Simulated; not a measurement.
# V2O2I2, PBE +U: a self-consistent calculation at fixed positions

Program: an electronic-structure code (development build), plane waves with its own PAW datasets. The cell is a known structure type with other elements put in, then strained and with its atoms displaced. It was generated, and needn't be a real material.

## Input

Lengths are in Å, energies in eV and positions fractional. Keys for the starting density, mixing and convergence are left out.

```yaml
crystal:
  lattice:
    - [4.109533, 0.003639, -0.000913]
    - [0.003258, 3.674803, 0.001689]
    - [-0.002037, 0.004211, 9.155232]
  atoms:
    - { symbol: V, position: [0.252764, 0.301518, 0.09541], spin: 2.0 }
    - { symbol: V, position: [0.766815, 0.69884, 0.887676], spin: -2.0 }
    - { symbol: O, position: [0.262703, 0.768729, 0.939097] }
    - { symbol: O, position: [0.757196, 0.243737, 0.032938] }
    - { symbol: I, position: [0.255482, 0.754982, 0.309879] }
    - { symbol: I, position: [0.764605, 0.207044, 0.682022] }
kpoints:
  mp_grid: { grid: [5, 5, 2], shift: [0.5, 0.0, 0.0] }
magnetization:
  spin_polarized: true
scf:
  occupations: { method: fermi_dirac }
hamiltonian:
  pseudopotentials: { kind: paw }
  xc: pbe
  hubbard:
    projectors: all-electron-ortho-atomic
    sites: [{ species: V, l: d, u_eff: 6.95 }]
basis:
  ecutwfc: 420
```

## Result

- Free energy: -21980.2084 eV per cell, -3663.3681 eV per atom (its zero depends on the PAW datasets)
- Energy extrapolated to zero smearing: -21980.2084 eV per cell
- Valence electrons: 72
- k-points at the start of the run: 26
- Spin: collinear
- Total spin moment of the cell: about 0.0 μB

Electrons near each atom are the smooth valence density's integral over a sphere (radii in Å: V 1.40, O 0.95, I 1.40). The spheres may overlap, only waves up to 11 Å⁻¹ are summed, and the values aren't ionic charges. The spin moments are the program's own, from other spheres that don't overlap.

| Atom | Electrons | Spin moment, μB |
|---|---|---|
| V 1 | 11.79 | 1.75 |
| V 2 | 11.92 | -1.71 |
| O 3 | 5.65 | -0.02 |
| O 4 | 5.66 | -0.01 |
| I 5 | 15.20 | -0.06 |
| I 6 | 15.22 | 0.05 |

Long-wave Fourier components of the smooth valence density, as its integral over the cell times exp(-iG·r), in electrons:

| h k l | d, Å | Re | Im |
|---|---|---|---|
| 0 0 1 | 9.155 | 18.0 | 1.71 |
| 0 0 2 | 4.578 | -4.39 | 1.19 |
| 1 0 0 | 4.109 | 1.40 | -0.07 |
| 1 0 -1 | 3.750 | 30.4 | -2.83 |
| 1 0 1 | 3.748 | -30.1 | 0.99 |
| 0 1 0 | 3.675 | -1.54 | 0.39 |
| 0 1 1 | 3.411 | 2.31 | 1.93 |
| 0 1 -1 | 3.409 | -12.5 | -2.78 |
| 1 0 -2 | 3.059 | -4.12 | 0.25 |
| 1 0 2 | 3.057 | 3.42 | -0.32 |
| 0 0 3 | 3.052 | 18.5 | 1.98 |
| 0 1 2 | 2.867 | -35.5 | -4.94 |
| 0 1 -2 | 2.864 | 30.0 | -1.74 |
| 1 1 0 | 2.742 | 12.2 | 1.11 |

This state isn't known to be the ground state.
